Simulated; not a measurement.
# S2F2P2, PBEsol: a self-consistent calculation at fixed positions

Program: an electronic-structure code (development build), plane waves with its own PAW datasets. The cell is a known structure type with other elements put in, at an estimated volume. It was generated, and needn't be a real material.

## Input

Lengths are in Å, energies in eV and positions fractional. Keys for the starting density, mixing and convergence are left out.

```yaml
crystal:
  lattice:
    - [3.517864, 0.0, 0.0]
    - [0.0, 3.517864, 0.0]
    - [0.0, 0.0, 6.294897]
  atoms:
    - { symbol: S, position: [0.25, 0.25, 0.645] }
    - { symbol: S, position: [0.75, 0.75, 0.355] }
    - { symbol: F, position: [0.75, 0.25, 0.0] }
    - { symbol: F, position: [0.25, 0.75, 0.0] }
    - { symbol: P, position: [0.25, 0.25, 0.2295] }
    - { symbol: P, position: [0.75, 0.75, 0.7705] }
kpoints:
  mp_grid: { grid: [5, 5, 3], shift: [0.0, 0.0, 0.5] }
magnetization:
  spin_polarized: false
scf:
  occupations: { method: fermi_dirac }
  lower_state_search: "off"
hamiltonian:
  pseudopotentials: { kind: paw }
  xc: pbesol
basis:
  ecutwfc: 420
```

## Result

- Free energy: -4847.5064 eV per cell, -807.9177 eV per atom (its zero depends on the PAW datasets)
- Energy extrapolated to zero smearing: -4847.5022 eV per cell
- Valence electrons: 36
- k-points at the start of the run: 12
- Spin: not polarised

Electrons near each atom are the smooth valence density's integral over a sphere (radii in Å: S 1.32, F 0.96, P 1.39). The spheres may overlap, only waves up to 11 Å⁻¹ are summed, and the values aren't ionic charges.

| Atom | Electrons |
|---|---|
| S 1 | 5.21 |
| S 2 | 5.21 |
| F 3 | 6.66 |
| F 4 | 6.66 |
| P 5 | 4.03 |
| P 6 | 4.03 |

Long-wave Fourier components of the smooth valence density, as its integral over the cell times exp(-iG·r), in electrons:

| h k l | d, Å | Re | Im |
|---|---|---|---|
| 0 0 1 | 6.295 | 8.11 | 0.00 |
| 0 0 2 | 3.147 | 6.31 | 0.00 |
| 0 1 1 | 3.071 | 0.93 | 0.00 |
| 0 1 -1 | 3.071 | -0.93 | 0.00 |
| 1 0 1 | 3.071 | 0.93 | 0.00 |
| 1 0 -1 | 3.071 | -0.93 | 0.00 |
| 1 1 0 | 2.487 | 4.39 | 0.00 |
| 1 -1 0 | 2.487 | -4.39 | 0.00 |
| 0 1 2 | 2.346 | -3.12 | 0.00 |
| 0 1 -2 | 2.346 | 3.12 | 0.00 |
| 1 0 2 | 2.346 | -3.12 | 0.00 |
| 1 0 -2 | 2.346 | 3.12 | 0.00 |
| 1 1 1 | 2.313 | 10.7 | 0.00 |
| 1 1 -1 | 2.313 | 10.7 | 0.00 |

This state isn't known to be the ground state.
